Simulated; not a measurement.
# K2Br2, PBE: a self-consistent calculation at fixed positions

Program: an electronic-structure code (development build), plane waves with its own PAW datasets. The cell is a slab in vacuum. It was generated, and needn't be a real material.

## Input

Lengths are in Å, energies in eV and positions fractional. Keys for the starting density, mixing and convergence are left out.

```yaml
crystal:
  lattice:
    - [4.721229, 0.0, 0.0]
    - [0.091991, -4.685108, 0.0]
    - [0.0, 0.0, 17.32477]
  atoms:
    - { symbol: K, position: [0.320532, 0.816575, 0.091586] }
    - { symbol: K, position: [0.794738, 0.147, 0.289807] }
    - { symbol: Br, position: [0.74846, 0.239122, 0.118998] }
    - { symbol: Br, position: [0.274218, 0.708859, 0.295797] }
kpoints:
  mp_grid: { grid: [4, 4, 1], shift: [0.5, 0.5, 0.0] }
magnetization:
  spin_polarized: false
scf:
  occupations: { method: fermi_dirac }
  lower_state_search: "off"
hamiltonian:
  pseudopotentials: { kind: paw }
  xc: pbe
basis:
  ecutwfc: 420
```

## Result

- Free energy: -8648.3421 eV per cell, -2162.0855 eV per atom (its zero depends on the PAW datasets)
- Energy extrapolated to zero smearing: -8648.3421 eV per cell
- Valence electrons: 32
- k-points at the start of the run: 8
- Spin: not polarised

Electrons near each atom are the smooth valence density's integral over a sphere (radii in Å: K 1.40, Br 1.40). The spheres may overlap, only waves up to 11 Å⁻¹ are summed, and the values aren't ionic charges.

| Atom | Electrons |
|---|---|
| K 1 | 7.83 |
| K 2 | 7.84 |
| Br 3 | 6.12 |
| Br 4 | 6.09 |

Long-wave Fourier components of the smooth valence density, as its integral over the cell times exp(-iG·r), in electrons:

| h k l | d, Å | Re | Im |
|---|---|---|---|
| 0 0 1 | 17.325 | 8.20 | -24.6 |
| 0 0 2 | 8.662 | -8.84 | -6.47 |
| 0 0 3 | 5.775 | 4.63 | -2.64 |
| 1 0 0 | 4.720 | -1.85 | 0.45 |
| 0 1 0 | 4.685 | 5.84 | 0.61 |
| 1 0 1 | 4.554 | -1.10 | -0.97 |
| 1 0 -1 | 4.554 | -4.21 | -2.02 |
| 0 1 1 | 4.523 | 1.32 | -3.02 |
| 0 1 -1 | 4.523 | 2.45 | 5.70 |
| 0 0 4 | 4.331 | -3.57 | -15.4 |
| 1 0 2 | 4.145 | -3.20 | -0.51 |
| 1 0 -2 | 4.145 | -0.95 | -6.51 |
| 0 1 2 | 4.121 | -0.54 | 1.25 |
| 0 1 -2 | 4.121 | -2.09 | 4.19 |

This state isn't known to be the ground state.
